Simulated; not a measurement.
# Si2, a composed functional: a self-consistent calculation at fixed positions

Program: an electronic-structure code (development build), plane waves with its own PAW datasets. The system is an isolated atom, molecule or cluster in a periodic box.

## Input

Lengths are in Å, energies in eV and positions fractional. Keys for the starting density, mixing and convergence are left out.

```yaml
crystal:
  lattice:
    - [10.452704, 0.0, 0.0]
    - [0.0, 9.959611, 0.0]
    - [0.0, 0.0, 11.248589]
  atoms:
    - { symbol: Si, position: [0.295114, 0.477873, 0.763354] }
    - { symbol: Si, position: [0.222711, 0.328514, 0.846957] }
kpoints:
  mp_grid: { grid: [1, 1, 1], shift: [0.0, 0.0, 0.0] }
magnetization:
  spin_polarized: false
scf:
  occupations: { method: fermi_dirac }
  lower_state_search: "off"
hamiltonian:
  pseudopotentials: { kind: paw }
  xc: { exchange: rpbe, correlation: lyp }
basis:
  ecutwfc: 420
```

## Result

- Free energy: -1274.2215 eV per cell, -637.1108 eV per atom (its zero depends on the PAW datasets)
- Energy extrapolated to zero smearing: -1274.0610 eV per cell
- Valence electrons: 8
- k-points at the start of the run: 1
- Spin: not polarised

Electrons near each atom are the smooth valence density's integral over a sphere (radii in Å: Si 1.40). The spheres may overlap, only waves up to 11 Å⁻¹ are summed, and the values aren't ionic charges.

| Atom | Electrons |
|---|---|
| Si 1 | 3.20 |
| Si 2 | 3.20 |

Long-wave Fourier components of the smooth valence density, as its integral over the cell times exp(-iG·r), in electrons:

| h k l | d, Å | Re | Im |
|---|---|---|---|
| 0 0 1 | 11.249 | 2.38 | 6.59 |
| 1 0 0 | 10.453 | -0.39 | -6.94 |
| 0 1 0 | 9.960 | -5.21 | -3.63 |
| 1 0 1 | 7.657 | 5.92 | -2.52 |
| 1 0 -1 | 7.657 | -5.52 | -1.65 |
| 0 1 1 | 7.457 | 1.62 | -6.03 |
| 0 1 -1 | 7.457 | -4.01 | 2.84 |
| 1 1 0 | 7.210 | -2.60 | 4.23 |
| 1 -1 0 | 7.210 | 3.76 | 4.81 |
| 1 1 1 | 6.070 | -5.10 | -1.06 |
| 1 1 -1 | 6.070 | 2.20 | 2.76 |
| 1 -1 1 | 6.070 | -2.68 | 4.28 |
| 1 -1 -1 | 6.070 | 5.40 | -1.78 |
| 0 0 2 | 5.624 | -3.64 | 3.02 |

This state isn't known to be the ground state.
